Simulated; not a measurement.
# SmIn3, a composed functional: a self-consistent calculation at fixed positions

Program: an electronic-structure code (development build), plane waves with its own PAW datasets. The cell is strained, with displaced atoms. It was generated, and needn't be a real material.

## Input

Lengths are in Å, energies in eV and positions fractional. Keys for the starting density, mixing and convergence are left out.

```yaml
crystal:
  lattice:
    - [4.823826, -0.004273, -0.102757]
    - [-0.004273, 4.857553, -0.027652]
    - [-0.102757, -0.027652, 4.57757]
  atoms:
    - { symbol: Sm, position: [0.963386, 0.053158, 0.006471] }
    - { symbol: In, position: [0.985975, 0.560096, 0.554483] }
    - { symbol: In, position: [0.589412, 0.904177, 0.525208] }
    - { symbol: In, position: [0.593087, 0.531394, 0.06271] }
kpoints:
  mp_grid: { grid: [4, 4, 4], shift: [0.5, 0.0, 0.5] }
magnetization:
  spin_polarized: false
scf:
  occupations: { method: fermi_dirac, width: 0.065 }
  lower_state_search: standard
hamiltonian:
  pseudopotentials: { kind: paw }
  xc: { exchange: r2scan, correlation: pbe }
basis:
  ecutwfc: 500
```

## Result

- Free energy: -25086.5426 eV per cell, -6271.6356 eV per atom (its zero depends on the PAW datasets)
- Energy extrapolated to zero smearing: -25086.5163 eV per cell
- Valence electrons: 55
- k-points at the start of the run: 32
- Spin: not polarised

Electrons near each atom are the smooth valence density's integral over a sphere (radii in Å: Sm 1.40, In 1.40). The spheres may overlap, only waves up to 11 Å⁻¹ are summed, and the values aren't ionic charges.

| Atom | Electrons |
|---|---|
| Sm 1 | 13.79 |
| In 2 | 11.59 |
| In 3 | 11.63 |
| In 4 | 11.55 |

Long-wave Fourier components of the smooth valence density, as its integral over the cell times exp(-iG·r), in electrons:

| h k l | d, Å | Re | Im |
|---|---|---|---|
| 0 1 0 | 4.857 | 0.37 | 7.56 |
| 1 0 0 | 4.820 | 4.81 | 14.8 |
| 0 0 1 | 4.574 | 1.74 | 0.66 |
| 1 -1 0 | 3.425 | 5.14 | 6.00 |
| 1 1 0 | 3.418 | -0.85 | -4.74 |
| 1 0 -1 | 3.393 | 1.10 | -2.56 |
| 0 1 -1 | 3.350 | 3.30 | -10.4 |
| 0 1 1 | 3.311 | 0.74 | -7.78 |
| 1 0 1 | 3.248 | 2.78 | 5.26 |
| 1 1 -1 | 2.791 | 28.5 | -1.39 |
| 1 -1 -1 | 2.772 | 22.1 | 3.70 |
| 1 -1 1 | 2.712 | 20.0 | -6.73 |
| 1 1 1 | 2.688 | 22.4 | -12.2 |
| 0 2 0 | 2.429 | 17.5 | -4.95 |

This state isn't known to be the ground state.
